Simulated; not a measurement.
# Ho2Ag2Se2F2, a composed functional: a self-consistent calculation at fixed positions

Program: an electronic-structure code (development build), plane waves with its own PAW datasets. The cell is a known structure type with other elements put in, then strained and with its atoms displaced. It was generated, and needn't be a real material.

## Input

Lengths are in Å, energies in eV and positions fractional. Keys for the starting density, mixing and convergence are left out.

```yaml
crystal:
  lattice:
    - [4.089403, -0.00336, 0.005844]
    - [-0.00336, 4.069615, -0.017482]
    - [0.012968, -0.038792, 8.880933]
  atoms:
    - { symbol: Ho, position: [0.232064, 0.277093, 0.357617] }
    - { symbol: Ho, position: [0.702114, 0.743232, 0.659784] }
    - { symbol: Ag, position: [0.745318, 0.242226, 0.987005] }
    - { symbol: Ag, position: [0.287441, 0.774247, 0.994647] }
    - { symbol: Se, position: [0.824442, 0.706868, 0.189336] }
    - { symbol: Se, position: [0.265105, 0.254097, 0.796557] }
    - { symbol: F, position: [0.704452, 0.282569, 0.487895] }
    - { symbol: F, position: [0.227239, 0.734431, 0.481064] }
kpoints:
  mp_grid: { grid: [5, 5, 2], shift: [0.0, 0.0, 0.5] }
magnetization:
  spin_polarized: false
scf:
  occupations: { method: fermi_dirac }
  lower_state_search: standard
hamiltonian:
  pseudopotentials: { kind: paw }
  xc: { exchange: r2scan, correlation: pbe }
basis:
  ecutwfc: 500
```

## Result

- Free energy: -50444.7076 eV per cell, -6305.5885 eV per atom (its zero depends on the PAW datasets)
- Energy extrapolated to zero smearing: -50444.3001 eV per cell
- Valence electrons: 126
- k-points at the start of the run: 25
- Spin: not polarised

Electrons near each atom are the smooth valence density's integral over a sphere (radii in Å: Ho 1.40, Ag 1.40, Se 1.40, F 0.96). The spheres may overlap, only waves up to 11 Å⁻¹ are summed, and the values aren't ionic charges.

| Atom | Electrons |
|---|---|
| Ho 1 | 18.96 |
| Ho 2 | 18.86 |
| Ag 3 | 18.18 |
| Ag 4 | 18.18 |
| Se 5 | 15.22 |
| Se 6 | 15.25 |
| F 7 | 6.78 |
| F 8 | 6.79 |

Long-wave Fourier components of the smooth valence density, as its integral over the cell times exp(-iG·r), in electrons:

| h k l | d, Å | Re | Im |
|---|---|---|---|
| 0 0 1 | 8.881 | 9.66 | 2.42 |
| 0 0 2 | 4.440 | 11.8 | 5.34 |
| 1 0 0 | 4.089 | -3.23 | -1.71 |
| 0 1 0 | 4.069 | -6.05 | -0.28 |
| 1 0 1 | 3.719 | -3.15 | -8.92 |
| 0 1 -1 | 3.712 | 6.37 | -2.62 |
| 1 0 -1 | 3.710 | 3.45 | 14.5 |
| 0 1 1 | 3.688 | 4.41 | 6.49 |
| 0 1 -2 | 3.013 | -35.5 | -1.44 |
| 1 0 2 | 3.012 | 31.6 | 0.45 |
| 1 0 -2 | 3.004 | -42.5 | -1.35 |
| 0 1 2 | 2.987 | 43.3 | -1.32 |
| 0 0 3 | 2.960 | 21.6 | -5.53 |
| 1 -1 0 | 2.887 | 9.31 | -2.33 |

This state isn't known to be the ground state.
